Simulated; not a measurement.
# Li4P2Cu2, PBEsol +U: a self-consistent calculation at fixed positions

Program: an electronic-structure code (development build), plane waves with its own PAW datasets. The cell is strained, with displaced atoms. It was generated, and needn't be a real material.

## Input

Lengths are in Å, energies in eV and positions fractional. Keys for the starting density, mixing and convergence are left out.

```yaml
crystal:
  lattice:
    - [2.055464, 3.641473, -0.033405]
    - [-1.903363, 3.553658, -0.023265]
    - [-0.019362, -0.062477, 7.836681]
  atoms:
    - { symbol: Li, position: [0.325391, 0.338713, 0.579676] }
    - { symbol: Li, position: [0.657584, 0.685531, 0.428516] }
    - { symbol: Li, position: [0.327647, 0.339539, 0.87842] }
    - { symbol: Li, position: [0.659511, 0.664505, 0.119932] }
    - { symbol: P, position: [0.317293, 0.345968, 0.237428] }
    - { symbol: P, position: [0.662304, 0.674891, 0.754483] }
    - { symbol: Cu, position: [0.991384, 0.007153, 0.232062], spin: 1, spin_axis: [0.28978, -0.87174, -0.3951] }
    - { symbol: Cu, position: [0.999777, 0.017813, 0.767838], spin: 1, spin_axis: [-0.32035, 0.1898, 0.92809] }
kpoints:
  mp_grid: { grid: [5, 5, 3], shift: [0.5, 0.5, 0.0] }
magnetization:
  noncollinear: true
  spin_orbit: false
scf:
  occupations: { method: fermi_dirac }
hamiltonian:
  pseudopotentials: { kind: paw }
  xc: pbesol
  hubbard:
    projectors: all-electron-ortho-atomic
    sites: [{ species: Cu, l: d, u: 7.71, j: 0.5 }]
basis:
  ecutwfc: 420
```

## Result

- Free energy: -15472.5283 eV per cell, -1934.0660 eV per atom (its zero depends on the PAW datasets)
- Energy extrapolated to zero smearing: -15472.5217 eV per cell
- Valence electrons: 60
- k-points at the start of the run: 75
- Spin: spinor wavefunctions, with every site's spin moment under 0.01 μB

Electrons near each atom are the smooth valence density's integral over a sphere (radii in Å: Li 1.40, P 1.39, Cu 1.40). The spheres may overlap, only waves up to 11 Å⁻¹ are summed, and the values aren't ionic charges.

| Atom | Electrons |
|---|---|
| Li 1 | 2.78 |
| Li 2 | 2.76 |
| Li 3 | 3.05 |
| Li 4 | 3.05 |
| P 5 | 4.68 |
| P 6 | 4.70 |
| Cu 7 | 18.80 |
| Cu 8 | 18.81 |

Eigenvalues of the Hubbard occupation matrices (spin and orbital together):

- Cu 7 3d: 0.98 0.98 0.98 0.98 0.99 0.99 0.99 0.99 0.99 0.99
- Cu 8 3d: 0.98 0.98 0.98 0.98 0.99 0.99 0.99 0.99 0.99 0.99

Long-wave Fourier components of the smooth valence density, as the integral over the cell of the density times exp(-iG·r), in electrons:

| h k l | d, Å | Re | Im |
|---|---|---|---|
| 0 0 1 | 7.836 | 3.69 | 0.15 |
| 0 0 2 | 3.918 | -34.4 | -0.44 |
| 1 1 0 | 3.595 | 24.5 | -1.60 |
| 1 0 0 | 3.531 | 24.8 | 0.53 |
| 0 1 0 | 3.404 | 24.4 | -2.09 |
| 1 1 -1 | 3.287 | 2.13 | 0.07 |
| 1 1 1 | 3.248 | 5.32 | -0.32 |
| 1 0 -1 | 3.233 | 2.69 | 0.10 |
| 1 0 1 | 3.205 | 4.53 | -0.10 |
| 0 1 -1 | 3.126 | 1.92 | -0.42 |
| 0 1 1 | 3.118 | 4.73 | -0.52 |
| 1 1 -2 | 2.670 | -26.5 | 1.30 |
| 1 0 -2 | 2.638 | -27.1 | -0.66 |
| 1 1 2 | 2.628 | -26.5 | 1.18 |

This state isn't known to be the ground state.
